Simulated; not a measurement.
# Be4Sr2Cl4, a composed functional: a self-consistent calculation at fixed positions

Program: an electronic-structure code (development build), plane waves with its own PAW datasets. The cell is a known structure type with other elements put in, at an estimated volume. It was generated, and needn't be a real material.

## Input

Lengths are in Å, energies in eV and positions fractional. Keys for the starting density, mixing and convergence are left out.

```yaml
crystal:
  lattice:
    - [-3.240719, 3.240719, 4.353335]
    - [3.240719, -3.240719, 4.353335]
    - [3.240719, 3.240719, -4.353335]
  atoms:
    - { symbol: Be, position: [0.872, 0.372, 0.244] }
    - { symbol: Be, position: [0.372, 0.128, 0.5] }
    - { symbol: Be, position: [0.128, 0.628, 0.756] }
    - { symbol: Be, position: [0.628, 0.872, 0.5] }
    - { symbol: Sr, position: [0.25, 0.25, 0.0] }
    - { symbol: Sr, position: [0.75, 0.75, 0.0] }
    - { symbol: Cl, position: [0.333, 0.833, 0.166] }
    - { symbol: Cl, position: [0.833, 0.667, 0.5] }
    - { symbol: Cl, position: [0.667, 0.167, 0.834] }
    - { symbol: Cl, position: [0.167, 0.333, 0.5] }
kpoints:
  mp_grid: { grid: [4, 4, 4], shift: [0.0, 0.0, 0.0] }
magnetization:
  spin_polarized: false
scf:
  occupations: { method: fermi_dirac }
  lower_state_search: "off"
hamiltonian:
  pseudopotentials: { kind: paw }
  xc: { exchange: { slater: 0.45, rpw86: 0.55 }, correlation: lyp }
basis:
  ecutwfc: 420
```

## Result

- Free energy: -11615.3185 eV per cell, -1161.5318 eV per atom (its zero depends on the PAW datasets)
- Energy extrapolated to zero smearing: -11615.1911 eV per cell
- Valence electrons: 56
- k-points at the start of the run: 13
- Spin: not polarised

Electrons near each atom are the smooth valence density's integral over a sphere (radii in Å: Be 1.31, Sr 1.40, Cl 1.28). The spheres may overlap, only waves up to 11 Å⁻¹ are summed, and the values aren't ionic charges.

| Atom | Electrons |
|---|---|
| Be 1 | 2.99 |
| Be 2 | 2.99 |
| Be 3 | 2.99 |
| Be 4 | 2.99 |
| Sr 5 | 8.10 |
| Sr 6 | 8.10 |
| Cl 7 | 6.55 |
| Cl 8 | 6.55 |
| Cl 9 | 6.55 |
| Cl 10 | 6.55 |

Long-wave Fourier components of the smooth valence density, as its integral over the cell times exp(-iG·r), in electrons:

| h k l | d, Å | Re | Im |
|---|---|---|---|
| 0 0 1 | 4.583 | 6.05 | 0.00 |
| 1 -1 0 | 4.583 | 6.05 | 0.00 |
| 1 1 -1 | 4.353 | 10.7 | 0.00 |
| 1 -1 1 | 3.241 | 2.36 | 0.00 |
| 1 -1 -1 | 3.241 | 2.36 | 0.00 |
| 0 2 -1 | 3.156 | -14.5 | 0.00 |
| 1 1 0 | 3.156 | -14.5 | 0.00 |
| 1 1 -2 | 3.156 | -14.5 | 0.00 |
| 2 0 -1 | 3.156 | -14.5 | 0.00 |
| 0 1 1 | 2.750 | 7.66 | 0.00 |
| 0 1 -2 | 2.750 | -7.66 | 0.00 |
| 1 0 1 | 2.750 | -7.66 | 0.00 |
| 1 0 -2 | 2.750 | 7.66 | 0.00 |
| 1 -2 0 | 2.750 | -7.66 | 0.00 |

This state isn't known to be the ground state.
